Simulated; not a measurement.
# Pb4Mg4Ba2, a composed functional: a self-consistent calculation at fixed positions

Program: an electronic-structure code (development build), plane waves with its own PAW datasets. The cell is strained, with displaced atoms. It was generated, and needn't be a real material.

## Input

Lengths are in Å, energies in eV and positions fractional. Keys for the starting density, mixing and convergence are left out.

```yaml
crystal:
  lattice:
    - [4.900101, -0.009222, 0.024811]
    - [-0.009222, 4.707736, -0.042688]
    - [0.060093, -0.10339, 12.022078]
  atoms:
    - { symbol: Pb, position: [0.988943, 0.521339, 0.868139] }
    - { symbol: Pb, position: [0.493347, 0.987311, 0.130005] }
    - { symbol: Mg, position: [0.990488, 0.009643, 0.00556] }
    - { symbol: Mg, position: [0.506201, 0.494928, 0.000637] }
    - { symbol: Mg, position: [0.994516, 0.498886, 0.622237] }
    - { symbol: Mg, position: [0.512001, 0.006825, 0.371872] }
    - { symbol: Ba, position: [0.984811, 0.492099, 0.252073] }
    - { symbol: Ba, position: [0.493882, 0.992243, 0.744285] }
    - { symbol: Pb, position: [0.012453, 0.992272, 0.49806] }
    - { symbol: Pb, position: [0.489797, 0.499935, 0.500933] }
kpoints:
  mp_grid: { grid: [4, 4, 2], shift: [0.5, 0.5, 0.5] }
magnetization:
  spin_polarized: false
scf:
  occupations: { method: gaussian, width: 0.2767 }
  lower_state_search: "off"
hamiltonian:
  pseudopotentials: { kind: paw }
  xc: { exchange: { pbe: 0.57, rpbe: 0.43 }, correlation: pbe }
basis:
  ecutwfc: 420
```

## Result

- Free energy: -67262.0635 eV per cell, -6726.2064 eV per atom (its zero depends on the PAW datasets)
- Energy extrapolated to zero smearing: -67261.9995 eV per cell
- Valence electrons: 116
- k-points at the start of the run: 16
- Spin: not polarised

Electrons near each atom are the smooth valence density's integral over a sphere (radii in Å: Pb 1.40, Mg 1.40, Ba 1.40). The spheres may overlap, only waves up to 11 Å⁻¹ are summed, and the values aren't ionic charges.

| Atom | Electrons |
|---|---|
| Pb 1 | 12.23 |
| Pb 2 | 12.26 |
| Mg 3 | 8.97 |
| Mg 4 | 8.97 |
| Mg 5 | 9.06 |
| Mg 6 | 9.05 |
| Ba 7 | 7.39 |
| Ba 8 | 7.38 |
| Pb 9 | 12.21 |
| Pb 10 | 12.21 |

Long-wave Fourier components of the smooth valence density, as its integral over the cell times exp(-iG·r), in electrons:

| h k l | d, Å | Re | Im |
|---|---|---|---|
| 0 0 1 | 12.020 | -3.27 | -0.61 |
| 0 0 2 | 6.010 | 24.8 | -0.89 |
| 1 0 0 | 4.900 | -0.04 | 0.90 |
| 0 1 0 | 4.707 | 0.03 | 1.59 |
| 1 0 1 | 4.553 | 0.00 | 16.7 |
| 1 0 -1 | 4.522 | -0.40 | -13.0 |
| 0 1 -1 | 4.410 | 1.43 | 16.1 |
| 0 1 1 | 4.357 | -0.99 | -15.1 |
| 0 0 3 | 4.007 | -6.49 | -0.72 |
| 1 0 2 | 3.817 | -1.01 | 2.57 |
| 1 0 -2 | 3.779 | 1.67 | -4.19 |
| 0 1 -2 | 3.738 | -0.17 | 3.00 |
| 0 1 2 | 3.675 | -0.63 | -3.66 |
| 1 -1 0 | 3.401 | -8.22 | -1.67 |

This state isn't known to be the ground state.
